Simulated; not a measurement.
# Co4O8H4, PBE: a self-consistent calculation at fixed positions

Program: an electronic-structure code (development build), plane waves with its own PAW datasets. The cell is a known structure type with other elements put in, then strained and with its atoms displaced. It was generated, and needn't be a real material.

## Input

Lengths are in Å, energies in eV and positions fractional. Keys for the starting density, mixing and convergence are left out.

```yaml
crystal:
  lattice:
    - [9.735681, 0.030346, 0.138582]
    - [0.009209, 3.05637, -0.02587]
    - [0.064084, -0.039418, 4.631683]
  atoms:
    - { symbol: Co, position: [0.848182, 0.252788, 0.049785] }
    - { symbol: Co, position: [0.643014, 0.729058, 0.539623] }
    - { symbol: Co, position: [0.357431, 0.275225, 0.443804] }
    - { symbol: Co, position: [0.14626, 0.735397, 0.948951] }
    - { symbol: O, position: [0.195227, 0.251657, 0.714154] }
    - { symbol: O, position: [0.292251, 0.722382, 0.210637] }
    - { symbol: O, position: [0.701452, 0.274013, 0.796382] }
    - { symbol: O, position: [0.797489, 0.763176, 0.294787] }
    - { symbol: O, position: [0.050364, 0.243869, 0.206136] }
    - { symbol: O, position: [0.454689, 0.761982, 0.689046] }
    - { symbol: O, position: [0.553346, 0.252896, 0.307077] }
    - { symbol: O, position: [0.951576, 0.775008, 0.76203] }
    - { symbol: H, position: [0.073109, 0.268734, 0.403063] }
    - { symbol: H, position: [0.423411, 0.74551, 0.904043] }
    - { symbol: H, position: [0.592026, 0.275367, 0.099538] }
    - { symbol: H, position: [0.92388, 0.776668, 0.613024] }
kpoints:
  mp_grid: { grid: [2, 6, 4], shift: [0.0, 0.5, 0.0] }
magnetization:
  spin_polarized: false
scf:
  occupations: { method: fermi_dirac }
  lower_state_search: "off"
hamiltonian:
  pseudopotentials: { kind: paw }
  xc: pbe
basis:
  ecutwfc: 420
```

## Result

- Free energy: -25099.2734 eV per cell, -1568.7046 eV per atom (its zero depends on the PAW datasets)
- Energy extrapolated to zero smearing: -25099.1319 eV per cell
- Valence electrons: 120
- k-points at the start of the run: 24
- Spin: not polarised

Electrons near each atom are the smooth valence density's integral over a sphere (radii in Å: Co 1.39, O 0.95, H 0.66). The spheres may overlap, only waves up to 11 Å⁻¹ are summed, and the values aren't ionic charges.

| Atom | Electrons |
|---|---|
| Co 1 | 16.90 |
| Co 2 | 17.20 |
| Co 3 | 16.94 |
| Co 4 | 17.05 |
| O 5 | 5.60 |
| O 6 | 5.61 |
| O 7 | 5.61 |
| O 8 | 5.62 |
| O 9 | 5.83 |
| O 10 | 5.78 |
| O 11 | 5.79 |
| O 12 | 6.01 |
| H 13 | 1.11 |
| H 14 | 0.89 |
| H 15 | 0.92 |
| H 16 | 1.84 |

Long-wave Fourier components of the smooth valence density, as the integral over the cell of the density times exp(-iG·r), in electrons:

| h k l | d, Å | Re | Im |
|---|---|---|---|
| 1 0 0 | 9.733 | -0.53 | 0.70 |
| 2 0 0 | 4.866 | -13.9 | -1.61 |
| 0 0 1 | 4.630 | -1.93 | -1.08 |
| 1 0 1 | 4.227 | 35.0 | 0.91 |
| 1 0 -1 | 4.136 | 34.2 | -1.84 |
| 2 0 1 | 3.402 | 10.4 | 0.89 |
| 2 0 -1 | 3.308 | -17.5 | -2.09 |
| 3 0 0 | 3.244 | -1.42 | -1.10 |
| 0 1 0 | 3.056 | -5.07 | -0.06 |
| 1 1 0 | 2.921 | 3.36 | 1.76 |
| 1 -1 0 | 2.910 | 1.81 | 1.29 |
| 3 0 1 | 2.693 | -35.8 | -3.03 |
| 3 0 -1 | 2.622 | -34.4 | -0.28 |
| 2 1 0 | 2.596 | 27.1 | 2.06 |

This state isn't known to be the ground state. Spin polarisation was switched off, and a magnetic state may lie much lower.
